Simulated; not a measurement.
# Sn2Ta6, r2SCAN: a self-consistent calculation at fixed positions

Program: an electronic-structure code (development build), plane waves with its own PAW datasets. The cell is a known structure type with other elements put in, at an estimated volume. It was generated, and needn't be a real material.

## Input

Lengths are in Å, energies in eV and positions fractional. Keys for the starting density, mixing and convergence are left out.

```yaml
crystal:
  lattice:
    - [5.204948, 0.0, 0.0]
    - [0.0, 5.204948, 0.0]
    - [0.0, 0.0, 5.204948]
  atoms:
    - { symbol: Sn, position: [0.0, 0.0, 0.0] }
    - { symbol: Sn, position: [0.5, 0.5, 0.5] }
    - { symbol: Ta, position: [0.25, 0.0, 0.5] }
    - { symbol: Ta, position: [0.5, 0.75, 0.0] }
    - { symbol: Ta, position: [0.75, 0.0, 0.5] }
    - { symbol: Ta, position: [0.5, 0.25, 0.0] }
    - { symbol: Ta, position: [0.0, 0.5, 0.75] }
    - { symbol: Ta, position: [0.0, 0.5, 0.25] }
kpoints:
  mp_grid: { grid: [4, 4, 4], shift: [0.5, 0.5, 0.5] }
magnetization:
  spin_polarized: false
scf:
  occupations: { method: fermi_dirac }
  lower_state_search: "off"
hamiltonian:
  pseudopotentials: { kind: paw }
  xc: r2scan
basis:
  ecutwfc: 500
```

## Result

- Free energy: -71743.7658 eV per cell, -8967.9707 eV per atom (its zero depends on the PAW datasets)
- Energy extrapolated to zero smearing: -71743.6340 eV per cell
- Valence electrons: 106
- k-points at the start of the run: 4
- Spin: not polarised

Electrons near each atom are the smooth valence density's integral over a sphere (radii in Å: Sn 1.40, Ta 1.40). The spheres may overlap, only waves up to 11 Å⁻¹ are summed, and the values aren't ionic charges.

| Atom | Electrons |
|---|---|
| Sn 1 | 12.72 |
| Sn 2 | 12.72 |
| Ta 3 | 11.41 |
| Ta 4 | 11.41 |
| Ta 5 | 11.41 |
| Ta 6 | 11.41 |
| Ta 7 | 11.41 |
| Ta 8 | 11.41 |

Long-wave Fourier components of the smooth valence density, as its integral over the cell times exp(-iG·r), in electrons:

| h k l | d, Å | Re | Im |
|---|---|---|---|
| 0 1 1 | 3.680 | 2.77 | 0.00 |
| 0 1 -1 | 3.680 | 2.77 | 0.00 |
| 1 0 1 | 3.680 | 2.77 | 0.00 |
| 1 0 -1 | 3.680 | 2.77 | 0.00 |
| 1 1 0 | 3.680 | 2.77 | 0.00 |
| 1 -1 0 | 3.680 | 2.77 | 0.00 |
| 0 0 2 | 2.603 | 25.3 | 0.00 |
| 0 2 0 | 2.603 | 25.3 | 0.00 |
| 2 0 0 | 2.603 | 25.3 | 0.00 |
| 0 1 2 | 2.328 | 18.1 | 0.00 |
| 0 1 -2 | 2.328 | 18.1 | 0.00 |
| 0 2 1 | 2.328 | -18.1 | 0.00 |
| 0 2 -1 | 2.328 | -18.1 | 0.00 |
| 1 0 2 | 2.328 | -18.1 | 0.00 |

This state isn't known to be the ground state.
